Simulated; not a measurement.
# SrPdSn3, r2SCAN: a self-consistent calculation at fixed positions

Program: an electronic-structure code (development build), plane waves with its own PAW datasets. The cell is strained, with displaced atoms. It was generated, and needn't be a real material.

## Input

Lengths are in Å, energies in eV and positions fractional. Keys for the starting density, mixing and convergence are left out.

```yaml
crystal:
  lattice:
    - [-0.108954, 4.983969, -0.204392]
    - [4.80798, -0.108954, -0.026321]
    - [2.380367, 2.677102, -5.816537]
  atoms:
    - { symbol: Sr, position: [0.006203, 0.996244, 0.990544] }
    - { symbol: Pd, position: [0.633771, 0.632136, 0.711316] }
    - { symbol: Sn, position: [0.751049, 0.25216, 0.505218] }
    - { symbol: Sn, position: [0.247728, 0.7427, 0.513774] }
    - { symbol: Sn, position: [0.404218, 0.413316, 0.191493] }
kpoints:
  mp_grid: { grid: [4, 4, 3], shift: [0.5, 0.0, 0.5] }
magnetization:
  spin_polarized: false
scf:
  occupations: { method: fermi_dirac, width: 0.023 }
  lower_state_search: "off"
hamiltonian:
  pseudopotentials: { kind: paw }
  xc: r2scan
basis:
  ecutwfc: 500
```

## Result

- Free energy: -28659.6112 eV per cell, -5731.9222 eV per atom (its zero depends on the PAW datasets)
- Energy extrapolated to zero smearing: -28659.6096 eV per cell
- Valence electrons: 70
- k-points at the start of the run: 24
- Spin: not polarised

Electrons near each atom are the smooth valence density's integral over a sphere (radii in Å: Sr 1.40, Pd 1.40, Sn 1.40). The spheres may overlap, only waves up to 11 Å⁻¹ are summed, and the values aren't ionic charges.

| Atom | Electrons |
|---|---|
| Sr 1 | 7.96 |
| Pd 2 | 17.37 |
| Sn 3 | 12.27 |
| Sn 4 | 12.25 |
| Sn 5 | 12.27 |

Long-wave Fourier components of the smooth valence density, as its integral over the cell times exp(-iG·r), in electrons:

| h k l | d, Å | Re | Im |
|---|---|---|---|
| 0 0 1 | 5.686 | -15.4 | 6.29 |
| 1 0 1 | 4.698 | -10.3 | -6.10 |
| 0 1 1 | 4.447 | -10.0 | -5.19 |
| 1 0 0 | 4.419 | -11.8 | 4.67 |
| 0 1 0 | 4.404 | -13.1 | 5.47 |
| 1 -1 0 | 3.534 | 9.18 | 0.28 |
| 1 1 1 | 3.378 | 8.71 | 2.26 |
| 1 0 2 | 3.142 | 17.4 | 4.55 |
| 1 -1 1 | 3.070 | 22.0 | 2.79 |
| 0 1 2 | 2.996 | 18.3 | 4.52 |
| 1 1 2 | 2.992 | 18.8 | 1.92 |
| 0 1 -1 | 2.956 | 16.9 | -2.54 |
| 1 -1 -1 | 2.937 | 19.9 | -3.27 |
| 1 0 -1 | 2.899 | 15.6 | -2.86 |

This state isn't known to be the ground state.
